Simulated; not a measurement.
# TiB2, r2SCAN: a self-consistent calculation at fixed positions

Program: an electronic-structure code (development build), plane waves with its own PAW datasets. The cell matches entry 2002799 of the Crystallography Open Database, at 1.019 times its volume per atom.

## Input

Lengths are in Å, energies in eV and positions fractional. Keys for the starting density, mixing and convergence are left out.

```yaml
crystal:
  lattice:
    - [3.04859255, 0.0, 0.0]
    - [-1.52429627, 2.64015441, 0.0]
    - [0.0, 0.0, 3.2490678]
  atoms:
    - { symbol: Ti, position: [0.0, 0.0, 0.0] }
    - { symbol: B, position: [0.3333, 0.6667, 0.5] }
    - { symbol: B, position: [0.6666, 0.3333, 0.5] }
kpoints:
  mp_grid: { grid: [7, 7, 6], shift: [0.0, 0.0, 0.0] }
magnetization:
  spin_polarized: false
scf:
  occupations: { method: cold, width: 0.0756 }
  lower_state_search: "off"
hamiltonian:
  pseudopotentials: { kind: paw }
  xc: r2scan
basis:
  ecutwfc: 500
```

## Result

- Free energy: -2820.8230 eV per cell, -940.2743 eV per atom (its zero depends on the PAW datasets)
- Energy extrapolated to zero smearing: -2820.8229 eV per cell
- Valence electrons: 18
- k-points at the start of the run: 64
- Spin: not polarised

Electrons near each atom are the smooth valence density's integral over a sphere (radii in Å: Ti 1.40, B 1.15). The spheres may overlap, only waves up to 11 Å⁻¹ are summed, and the values aren't ionic charges.

| Atom | Electrons |
|---|---|
| Ti 1 | 11.36 |
| B 2 | 3.41 |
| B 3 | 3.41 |

Long-wave Fourier components of the smooth valence density, as its integral over the cell times exp(-iG·r), in electrons:

| h k l | d, Å | Re | Im |
|---|---|---|---|
| 0 0 1 | 3.249 | 4.63 | 0.00 |
| 1 0 0 | 2.640 | 5.34 | 0.00 |
| 1 -1 0 | 2.640 | 5.34 | 0.00 |
| 0 1 0 | 2.640 | 5.34 | 0.00 |
| 1 0 1 | 2.049 | 5.51 | 0.00 |
| 1 0 -1 | 2.049 | 5.51 | 0.00 |
| 1 -1 1 | 2.049 | 5.51 | 0.00 |
| 1 -1 -1 | 2.049 | 5.51 | 0.00 |
| 0 1 1 | 2.049 | 5.51 | 0.00 |
| 0 1 -1 | 2.049 | 5.51 | 0.00 |
| 0 0 2 | 1.625 | 3.83 | 0.00 |
| 2 -1 0 | 1.524 | 3.15 | 0.00 |
| 1 1 0 | 1.524 | 3.15 | 0.00 |
| 1 -2 0 | 1.524 | 3.15 | 0.00 |

This state isn't known to be the ground state.
